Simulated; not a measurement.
# RhC4O4, r2SCAN: a self-consistent calculation at fixed positions

Program: an electronic-structure code (development build), plane waves with its own PAW datasets. The system is an isolated atom, molecule or cluster in a periodic box.

## Input

Lengths are in Å, energies in eV and positions fractional. Keys for the starting density, mixing and convergence are left out.

```yaml
crystal:
  lattice:
    - [14.972851, 0.0, 0.0]
    - [0.0, 14.972851, 0.0]
    - [0.0, 0.0, 14.972851]
  atoms:
    - { symbol: Rh, position: [0.5, 0.5, 0.5], spin: 1 }
    - { symbol: C, position: [0.580127228, 0.580127228, 0.580127228] }
    - { symbol: O, position: [0.624471008, 0.624471008, 0.624471008] }
    - { symbol: C, position: [0.580127228, 0.419872772, 0.419872772] }
    - { symbol: O, position: [0.624471008, 0.375528992, 0.375528992] }
    - { symbol: C, position: [0.419872772, 0.580127228, 0.419872772] }
    - { symbol: O, position: [0.375528992, 0.624471008, 0.375528992] }
    - { symbol: C, position: [0.419872772, 0.419872772, 0.580127228] }
    - { symbol: O, position: [0.375528992, 0.375528992, 0.624471008] }
kpoints:
  mp_grid: { grid: [1, 1, 1], shift: [0.0, 0.0, 0.0] }
magnetization:
  spin_polarized: true
scf:
  occupations: { method: gaussian, width: 0.1503 }
hamiltonian:
  pseudopotentials: { kind: paw }
  xc: r2scan
total_charge: 1
basis:
  ecutwfc: 500
```

## Result

- Free energy: -9682.6572 eV per cell, -1075.8508 eV per atom (its zero depends on the PAW datasets)
- Energy extrapolated to zero smearing: -9682.6564 eV per cell
- Valence electrons: 56
- k-points at the start of the run: 1 (the crystal's symmetry wasn't imposed)
- Spin: collinear
- Total spin moment of the cell: about 2.0 μB

Electrons near each atom are the smooth valence density's integral over a sphere (radii in Å: Rh 1.40, C 1.06, O 0.95). The spheres may overlap, only waves up to 11 Å⁻¹ are summed, and the values aren't ionic charges. The spin moments are the program's own, from other spheres that don't overlap.

| Atom | Electrons | Spin moment, μB |
|---|---|---|
| Rh 1 | 16.30 | 1.09 |
| C 2 | 4.74 | 0.02 |
| O 3 | 5.94 | 0.01 |
| C 4 | 4.74 | 0.02 |
| O 5 | 5.94 | 0.01 |
| C 6 | 4.76 | -0.01 |
| O 7 | 5.93 | 0.04 |
| C 8 | 4.74 | 0.02 |
| O 9 | 5.94 | 0.01 |

Long-wave Fourier components of the smooth valence density, as its integral over the cell times exp(-iG·r), in electrons:

| h k l | d, Å | Re | Im |
|---|---|---|---|
| 0 0 1 | 14.973 | -46.2 | 0.03 |
| 0 1 0 | 14.973 | -46.2 | -0.03 |
| 1 0 0 | 14.973 | -46.2 | 0.03 |
| 0 1 1 | 10.587 | 39.0 | 0.00 |
| 0 1 -1 | 10.587 | 39.0 | 0.05 |
| 1 0 1 | 10.587 | 39.0 | -0.05 |
| 1 0 -1 | 10.587 | 39.0 | 0.00 |
| 1 1 0 | 10.587 | 39.0 | 0.00 |
| 1 -1 0 | 10.587 | 39.0 | -0.05 |
| 1 1 1 | 8.645 | -33.6 | -9.62 |
| 1 1 -1 | 8.645 | -33.6 | 9.62 |
| 1 -1 1 | 8.645 | -33.5 | 9.72 |
| 1 -1 -1 | 8.645 | -33.6 | -9.62 |
| 0 0 2 | 7.486 | 23.1 | -0.06 |

This state isn't known to be the ground state.
